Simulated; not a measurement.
# Sr4Pb2As4, PBE: a self-consistent calculation at fixed positions

Program: an electronic-structure code (development build), plane waves with its own PAW datasets. The cell is a known structure type with other elements put in, then strained and with its atoms displaced. It was generated, and needn't be a real material.

## Input

Lengths are in Å, energies in eV and positions fractional. Keys for the starting density, mixing and convergence are left out.

```yaml
crystal:
  lattice:
    - [4.50958, -0.00856, -0.054909]
    - [2.271063, -8.740333, -0.057514]
    - [0.093722, -0.026988, -7.754859]
  atoms:
    - { symbol: Sr, position: [0.299935, 0.410759, 0.39087] }
    - { symbol: Sr, position: [0.681547, 0.595822, 0.90312] }
    - { symbol: Sr, position: [0.457542, 0.077649, 0.746401] }
    - { symbol: Sr, position: [0.530136, 0.912839, 0.241386] }
    - { symbol: Pb, position: [0.089181, 0.808674, 0.566605] }
    - { symbol: Pb, position: [0.930426, 0.182171, 0.078798] }
    - { symbol: As, position: [0.074372, 0.875787, 0.945891] }
    - { symbol: As, position: [0.931246, 0.118415, 0.454405] }
    - { symbol: As, position: [0.339067, 0.343995, 0.975985] }
    - { symbol: As, position: [0.671808, 0.655876, 0.483742] }
kpoints:
  mp_grid: { grid: [4, 2, 3], shift: [0.0, 0.0, 0.0] }
magnetization:
  spin_polarized: false
scf:
  occupations: { method: fermi_dirac }
  lower_state_search: "off"
hamiltonian:
  pseudopotentials: { kind: paw }
  xc: pbe
basis:
  ecutwfc: 420
```

## Result

- Free energy: -57420.9543 eV per cell, -5742.0954 eV per atom (its zero depends on the PAW datasets)
- Energy extrapolated to zero smearing: -57420.9104 eV per cell
- Valence electrons: 128
- k-points at the start of the run: 14
- Spin: not polarised

Electrons near each atom are the smooth valence density's integral over a sphere (radii in Å: Sr 1.40, Pb 1.40, As 1.40). The spheres may overlap, only waves up to 11 Å⁻¹ are summed, and the values aren't ionic charges.

| Atom | Electrons |
|---|---|
| Sr 1 | 7.99 |
| Sr 2 | 8.00 |
| Sr 3 | 8.08 |
| Sr 4 | 8.08 |
| Pb 5 | 12.16 |
| Pb 6 | 12.13 |
| As 7 | 14.05 |
| As 8 | 14.04 |
| As 9 | 14.11 |
| As 10 | 14.16 |

Long-wave Fourier components of the smooth valence density, as its integral over the cell times exp(-iG·r), in electrons:

| h k l | d, Å | Re | Im |
|---|---|---|---|
| 0 1 0 | 8.736 | 15.3 | 1.41 |
| 0 0 1 | 7.753 | -0.07 | 0.03 |
| 0 1 1 | 5.819 | -9.73 | -16.3 |
| 0 1 -1 | 5.779 | 9.73 | -16.6 |
| 1 1 0 | 4.369 | 13.3 | -1.10 |
| 0 2 0 | 4.368 | -10.5 | -0.58 |
| 1 0 0 | 4.362 | 10.1 | -1.83 |
| 0 0 2 | 3.877 | 44.3 | 15.5 |
| 1 1 1 | 3.848 | -6.31 | 8.18 |
| 1 0 1 | 3.837 | 4.00 | -13.8 |
| 0 2 1 | 3.817 | 0.83 | 23.4 |
| 0 2 -1 | 3.794 | -0.99 | 23.6 |
| 1 0 -1 | 3.767 | -7.07 | -12.1 |
| 1 1 -1 | 3.766 | 6.42 | 7.85 |

This state isn't known to be the ground state.
